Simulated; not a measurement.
# WC, a composed functional: a self-consistent calculation at fixed positions

Program: an electronic-structure code (development build), plane waves with its own PAW datasets. The cell matches entry 2102277 of the Crystallography Open Database, at 1.031 times its volume per atom.

## Input

Lengths are in Å, energies in eV and positions fractional. Keys for the starting density, mixing and convergence are left out.

```yaml
crystal:
  lattice:
    - [2.92143625, 0.0, 0.0]
    - [-1.46071813, 2.53003896, 0.0]
    - [0.0, 0.0, 2.85899858]
  atoms:
    - { symbol: W, position: [0.0, 0.0, 0.0] }
    - { symbol: C, position: [0.66667, 0.33333, 0.5] }
kpoints:
  mp_grid: { grid: [7, 7, 6], shift: [0.0, 0.0, 0.5] }
magnetization:
  spin_polarized: false
scf:
  occupations: { method: fermi_dirac }
  lower_state_search: "off"
hamiltonian:
  pseudopotentials: { kind: paw }
  xc: { exchange: pbe, correlation: lyp }
basis:
  ecutwfc: 420
```

## Result

- Free energy: -10623.0112 eV per cell, -5311.5056 eV per atom (its zero depends on the PAW datasets)
- Energy extrapolated to zero smearing: -10623.0052 eV per cell
- Valence electrons: 18
- k-points at the start of the run: 24
- Spin: not polarised

Electrons near each atom are the smooth valence density's integral over a sphere (radii in Å: W 1.40, C 1.06). The spheres may overlap, only waves up to 11 Å⁻¹ are summed, and the values aren't ionic charges.

| Atom | Electrons |
|---|---|
| W 1 | 12.91 |
| C 2 | 4.09 |

Long-wave Fourier components of the smooth valence density, as its integral over the cell times exp(-iG·r), in electrons:

| h k l | d, Å | Re | Im |
|---|---|---|---|
| 0 0 1 | 2.859 | 4.64 | 0.00 |
| 0 1 0 | 2.530 | 4.88 | -1.66 |
| 1 0 0 | 2.530 | 4.88 | 1.66 |
| 1 -1 0 | 2.530 | 4.88 | -1.66 |
| 0 1 1 | 1.895 | 4.00 | 0.97 |
| 0 1 -1 | 1.895 | 4.00 | 0.97 |
| 1 0 1 | 1.895 | 4.00 | -0.97 |
| 1 0 -1 | 1.895 | 4.00 | -0.97 |
| 1 -1 1 | 1.895 | 4.00 | 0.97 |
| 1 -1 -1 | 1.895 | 4.00 | 0.97 |
| 1 -2 0 | 1.461 | 2.10 | 0.00 |
| 2 -1 0 | 1.461 | 2.10 | 0.00 |
| 1 1 0 | 1.461 | 2.10 | 0.00 |
| 0 0 2 | 1.429 | 1.93 | 0.00 |

This state isn't known to be the ground state.
